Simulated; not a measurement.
# B4Ir4Ca2, PBE: a self-consistent calculation at fixed positions

Program: an electronic-structure code (development build), plane waves with its own PAW datasets. The cell is a slab in vacuum. It was generated, and needn't be a real material.

## Input

Lengths are in Å, energies in eV and positions fractional. Keys for the starting density, mixing and convergence are left out.

```yaml
crystal:
  lattice:
    - [5.480962, 0.0, 0.0]
    - [-2.179273, 5.085119, 0.0]
    - [0.0, 0.0, 18.238739]
  atoms:
    - { symbol: B, position: [0.019341, 0.381126, 0.18872] }
    - { symbol: B, position: [0.388703, 0.033344, 0.187338] }
    - { symbol: B, position: [0.375285, 0.516833, 0.036677] }
    - { symbol: B, position: [0.015682, 0.867688, 0.038774] }
    - { symbol: Ir, position: [0.200171, 0.211706, 0.109527] }
    - { symbol: Ir, position: [0.210269, 0.238908, 0.26616] }
    - { symbol: Ir, position: [0.19938, 0.711659, 0.109203] }
    - { symbol: Ir, position: [0.708016, 0.217968, 0.264832] }
    - { symbol: Ca, position: [0.709887, 0.720705, 0.18907] }
    - { symbol: Ca, position: [0.69301, 0.20534, 0.038362] }
kpoints:
  mp_grid: { grid: [4, 4, 1], shift: [0.0, 0.0, 0.0] }
magnetization:
  spin_polarized: false
scf:
  occupations: { method: fermi_dirac }
  lower_state_search: "off"
hamiltonian:
  pseudopotentials: { kind: paw }
  xc: pbe
basis:
  ecutwfc: 420
```

## Result

- Free energy: -51996.1462 eV per cell, -5199.6146 eV per atom (its zero depends on the PAW datasets)
- Energy extrapolated to zero smearing: -51996.0586 eV per cell
- Valence electrons: 100
- k-points at the start of the run: 10
- Spin: not polarised

Electrons near each atom are the smooth valence density's integral over a sphere (radii in Å: B 1.15, Ir 1.40, Ca 1.40). The spheres may overlap, only waves up to 11 Å⁻¹ are summed, and the values aren't ionic charges.

| Atom | Electrons |
|---|---|
| B 1 | 3.03 |
| B 2 | 2.83 |
| B 3 | 2.62 |
| B 4 | 2.64 |
| Ir 5 | 16.28 |
| Ir 6 | 15.89 |
| Ir 7 | 16.27 |
| Ir 8 | 15.94 |
| Ca 9 | 8.41 |
| Ca 10 | 8.35 |

Long-wave Fourier components of the smooth valence density, as the integral over the cell of the density times exp(-iG·r), in electrons:

| h k l | d, Å | Re | Im |
|---|---|---|---|
| 0 0 1 | 18.239 | 43.6 | -72.8 |
| 0 0 2 | 9.119 | -22.7 | -42.2 |
| 0 0 3 | 6.080 | -7.63 | -1.13 |
| 0 1 0 | 5.085 | 4.21 | -27.2 |
| 1 0 0 | 5.038 | 5.02 | -15.4 |
| 0 1 1 | 4.898 | -22.6 | -3.69 |
| 0 1 -1 | 4.898 | 23.8 | 2.82 |
| 1 0 1 | 4.856 | -5.84 | -16.3 |
| 1 0 -1 | 4.856 | 14.0 | -9.40 |
| 1 -1 0 | 4.597 | -0.05 | 1.33 |
| 0 0 4 | 4.560 | 7.29 | -18.2 |
| 1 -1 1 | 4.458 | -1.02 | -3.58 |
| 1 -1 -1 | 4.458 | -4.50 | 2.26 |
| 0 1 2 | 4.441 | 4.26 | 17.8 |

This state isn't known to be the ground state.
